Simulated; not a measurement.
# NaNiZr2S11, a composed functional: a self-consistent calculation at fixed positions

Program: an electronic-structure code (development build), plane waves with its own PAW datasets. The cell is disordered. It was generated, and needn't be a real material.

## Input

Lengths are in Å, energies in eV and positions fractional. Keys for the starting density, mixing and convergence are left out.

```yaml
crystal:
  lattice:
    - [7.092444, 0.797373, -0.635837]
    - [-0.699247, 7.185544, 0.780316]
    - [-0.794046, -0.214296, 6.597955]
  atoms:
    - { symbol: Na, position: [0.26543, 0.776391, 0.361241] }
    - { symbol: Ni, position: [0.350816, 0.374416, 0.257803] }
    - { symbol: Zr, position: [0.590076, 0.083066, 0.611756] }
    - { symbol: Zr, position: [0.962027, 0.154545, 0.334763] }
    - { symbol: S, position: [0.153713, 0.444809, 0.615954] }
    - { symbol: S, position: [0.440763, 0.685455, 0.939419] }
    - { symbol: S, position: [0.630349, 0.370344, 0.035894] }
    - { symbol: S, position: [0.715319, 0.720033, 0.463546] }
    - { symbol: S, position: [0.55616, 0.978305, 0.16061] }
    - { symbol: S, position: [0.876532, 0.456692, 0.808264] }
    - { symbol: S, position: [0.903198, 0.57108, 0.222138] }
    - { symbol: S, position: [0.515272, 0.492847, 0.650882] }
    - { symbol: S, position: [0.077231, 0.75452, 0.79455] }
    - { symbol: S, position: [0.842098, 0.884488, 0.000999] }
    - { symbol: S, position: [0.142905, 0.201964, 0.936414] }
kpoints:
  mp_grid: { grid: [3, 3, 3], shift: [0.0, 0.5, 0.0] }
magnetization:
  spin_polarized: false
scf:
  occupations: { method: gaussian, width: 0.0244 }
  lower_state_search: "off"
hamiltonian:
  pseudopotentials: { kind: paw }
  xc: { exchange: pbe, correlation: lda }
basis:
  ecutwfc: 420
```

## Result

- Free energy: -25923.1873 eV per cell, -1728.2125 eV per atom (its zero depends on the PAW datasets)
- Energy extrapolated to zero smearing: -25923.1848 eV per cell
- Valence electrons: 117
- k-points at the start of the run: 14
- Spin: not polarised

Electrons near each atom are the smooth valence density's integral over a sphere (radii in Å: Na 1.40, Ni 1.38, Zr 1.40, S 1.32). The spheres may overlap, only waves up to 11 Å⁻¹ are summed, and the values aren't ionic charges.

| Atom | Electrons |
|---|---|
| Na 1 | 8.22 |
| Ni 2 | 17.01 |
| Zr 3 | 9.65 |
| Zr 4 | 9.64 |
| S 5 | 5.10 |
| S 6 | 5.04 |
| S 7 | 5.11 |
| S 8 | 5.07 |
| S 9 | 5.06 |
| S 10 | 5.06 |
| S 11 | 5.08 |
| S 12 | 5.14 |
| S 13 | 5.01 |
| S 14 | 5.11 |
| S 15 | 5.03 |

Long-wave Fourier components of the smooth valence density, as its integral over the cell times exp(-iG·r), in electrons:

| h k l | d, Å | Re | Im |
|---|---|---|---|
| 0 1 0 | 7.232 | -11.6 | -8.15 |
| 1 0 0 | 7.004 | -7.51 | -4.69 |
| 0 0 1 | 6.475 | -4.22 | -16.0 |
| 1 0 -1 | 5.351 | 14.2 | -0.05 |
| 1 1 0 | 5.093 | -0.26 | 14.3 |
| 0 1 1 | 5.054 | -10.1 | 2.55 |
| 1 -1 0 | 4.972 | 6.51 | 9.24 |
| 0 1 -1 | 4.623 | 6.21 | -1.38 |
| 1 -1 -1 | 4.420 | 0.08 | 8.37 |
| 1 0 1 | 4.322 | -8.85 | 6.38 |
| 1 1 -1 | 4.192 | -5.42 | -1.82 |
| 1 1 1 | 3.838 | 5.13 | -5.91 |
| 0 2 0 | 3.616 | -3.28 | 8.14 |
| 1 -1 1 | 3.594 | 12.0 | -17.7 |

This state isn't known to be the ground state.
